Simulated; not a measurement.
# Cu2Sn4, PBE: a self-consistent calculation at fixed positions

Program: an electronic-structure code (development build), plane waves with its own PAW datasets. The cell is a known structure type with other elements put in, then strained and with its atoms displaced. It was generated, and needn't be a real material.

## Input

Lengths are in Å, energies in eV and positions fractional. Keys for the starting density, mixing and convergence are left out.

```yaml
crystal:
  lattice:
    - [4.683752, 0.011526, 0.0297]
    - [-2.331894, 4.082284, 0.001415]
    - [0.047747, 0.030193, 7.507674]
  atoms:
    - { symbol: Cu, position: [0.022066, 0.050597, 0.265185] }
    - { symbol: Cu, position: [0.993716, 0.967721, 0.775035] }
    - { symbol: Sn, position: [0.272633, 0.637127, 0.475712] }
    - { symbol: Sn, position: [0.66368, 0.3062, 0.931589] }
    - { symbol: Sn, position: [0.269513, 0.617376, 0.059643] }
    - { symbol: Sn, position: [0.732828, 0.384633, 0.523589] }
kpoints:
  mp_grid: { grid: [5, 5, 3], shift: [0.5, 0.5, 0.5] }
magnetization:
  spin_polarized: false
scf:
  occupations: { method: fermi_dirac }
  lower_state_search: "off"
hamiltonian:
  pseudopotentials: { kind: paw }
  xc: pbe
basis:
  ecutwfc: 420
```

## Result

- Free energy: -37342.3491 eV per cell, -6223.7248 eV per atom (its zero depends on the PAW datasets)
- Energy extrapolated to zero smearing: -37342.3139 eV per cell
- Valence electrons: 94
- k-points at the start of the run: 38
- Spin: not polarised

Electrons near each atom are the smooth valence density's integral over a sphere (radii in Å: Cu 1.40, Sn 1.40). The spheres may overlap, only waves up to 11 Å⁻¹ are summed, and the values aren't ionic charges.

| Atom | Electrons |
|---|---|
| Cu 1 | 18.18 |
| Cu 2 | 18.16 |
| Sn 3 | 12.54 |
| Sn 4 | 12.24 |
| Sn 5 | 12.25 |
| Sn 6 | 12.52 |

Long-wave Fourier components of the smooth valence density, as its integral over the cell times exp(-iG·r), in electrons:

| h k l | d, Å | Re | Im |
|---|---|---|---|
| 0 0 1 | 7.507 | -0.62 | 0.45 |
| 0 1 0 | 4.088 | 6.28 | -3.54 |
| 1 0 0 | 4.072 | 23.4 | -2.94 |
| 1 -1 0 | 4.056 | 7.44 | -0.01 |
| 0 0 2 | 3.753 | 1.02 | 8.75 |
| 1 0 1 | 3.602 | -14.5 | -2.62 |
| 0 1 1 | 3.602 | 4.50 | -0.62 |
| 1 -1 1 | 3.579 | 15.4 | 0.00 |
| 0 1 -1 | 3.578 | 4.63 | -3.46 |
| 1 -1 -1 | 3.558 | -11.2 | 0.79 |
| 1 0 -1 | 3.557 | 10.1 | 0.43 |
| 1 0 2 | 2.781 | -37.4 | 4.74 |
| 0 1 2 | 2.776 | -36.5 | 10.2 |
| 1 -1 2 | 2.764 | -36.5 | 5.97 |

This state isn't known to be the ground state.
